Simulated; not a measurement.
# LuO6RuSr2, r2SCAN: a self-consistent calculation at fixed positions

Program: an electronic-structure code (development build), plane waves with its own PAW datasets. The cell is a known structure type with other elements put in, at an estimated volume. It was generated, and needn't be a real material.

## Input

Lengths are in Å, energies in eV and positions fractional. Keys for the starting density, mixing and convergence are left out.

```yaml
crystal:
  lattice:
    - [0.0, 4.105203, 4.105203]
    - [4.105203, 0.0, 4.105203]
    - [4.105203, 4.105203, 0.0]
  atoms:
    - { symbol: Lu, position: [0.0, 0.0, 0.0] }
    - { symbol: O, position: [0.7369, 0.2631, 0.2631] }
    - { symbol: O, position: [0.2631, 0.7369, 0.2631] }
    - { symbol: O, position: [0.2631, 0.7369, 0.7369] }
    - { symbol: O, position: [0.7369, 0.2631, 0.7369] }
    - { symbol: O, position: [0.2631, 0.2631, 0.7369] }
    - { symbol: O, position: [0.7369, 0.7369, 0.2631] }
    - { symbol: Ru, position: [0.5, 0.5, 0.5] }
    - { symbol: Sr, position: [0.25, 0.25, 0.25] }
    - { symbol: Sr, position: [0.75, 0.75, 0.75] }
kpoints:
  mp_grid: { grid: [4, 4, 4], shift: [0.0, 0.0, 0.0] }
magnetization:
  spin_polarized: false
scf:
  occupations: { method: cold, width: 0.1096 }
  lower_state_search: "off"
hamiltonian:
  pseudopotentials: { kind: paw }
  xc: r2scan
basis:
  ecutwfc: 500
```

## Result

- Free energy: -31166.8087 eV per cell, -3116.6809 eV per atom (its zero depends on the PAW datasets)
- Energy extrapolated to zero smearing: -31166.8038 eV per cell
- Valence electrons: 97
- k-points at the start of the run: 8
- Spin: not polarised

Electrons near each atom are the smooth valence density's integral over a sphere (radii in Å: Lu 1.40, O 0.95, Ru 1.40, Sr 1.40). The spheres may overlap, only waves up to 11 Å⁻¹ are summed, and the values aren't ionic charges.

| Atom | Electrons |
|---|---|
| Lu 1 | 23.35 |
| O 2 | 5.72 |
| O 3 | 5.72 |
| O 4 | 5.72 |
| O 5 | 5.72 |
| O 6 | 5.72 |
| O 7 | 5.72 |
| Ru 8 | 15.97 |
| Sr 9 | 7.95 |
| Sr 10 | 7.95 |

Long-wave Fourier components of the smooth valence density, as the integral over the cell of the density times exp(-iG·r), in electrons:

| h k l | d, Å | Re | Im |
|---|---|---|---|
| 0 0 1 | 4.740 | 5.71 | 0.00 |
| 0 1 0 | 4.740 | 5.71 | 0.00 |
| 1 0 0 | 4.740 | 5.71 | 0.00 |
| 1 1 1 | 4.740 | 5.71 | 0.00 |
| 0 1 1 | 4.105 | 29.8 | 0.00 |
| 1 0 1 | 4.105 | 29.8 | 0.00 |
| 1 1 0 | 4.105 | 29.8 | 0.00 |
| 0 1 -1 | 2.903 | 26.2 | 0.00 |
| 1 0 -1 | 2.903 | 26.2 | 0.00 |
| 1 1 2 | 2.903 | 26.2 | 0.00 |
| 1 -1 0 | 2.903 | 26.2 | 0.00 |
| 1 2 1 | 2.903 | 26.2 | 0.00 |
| 2 1 1 | 2.903 | 26.2 | 0.00 |
| 0 1 2 | 2.475 | 8.10 | 0.00 |

This state isn't known to be the ground state.
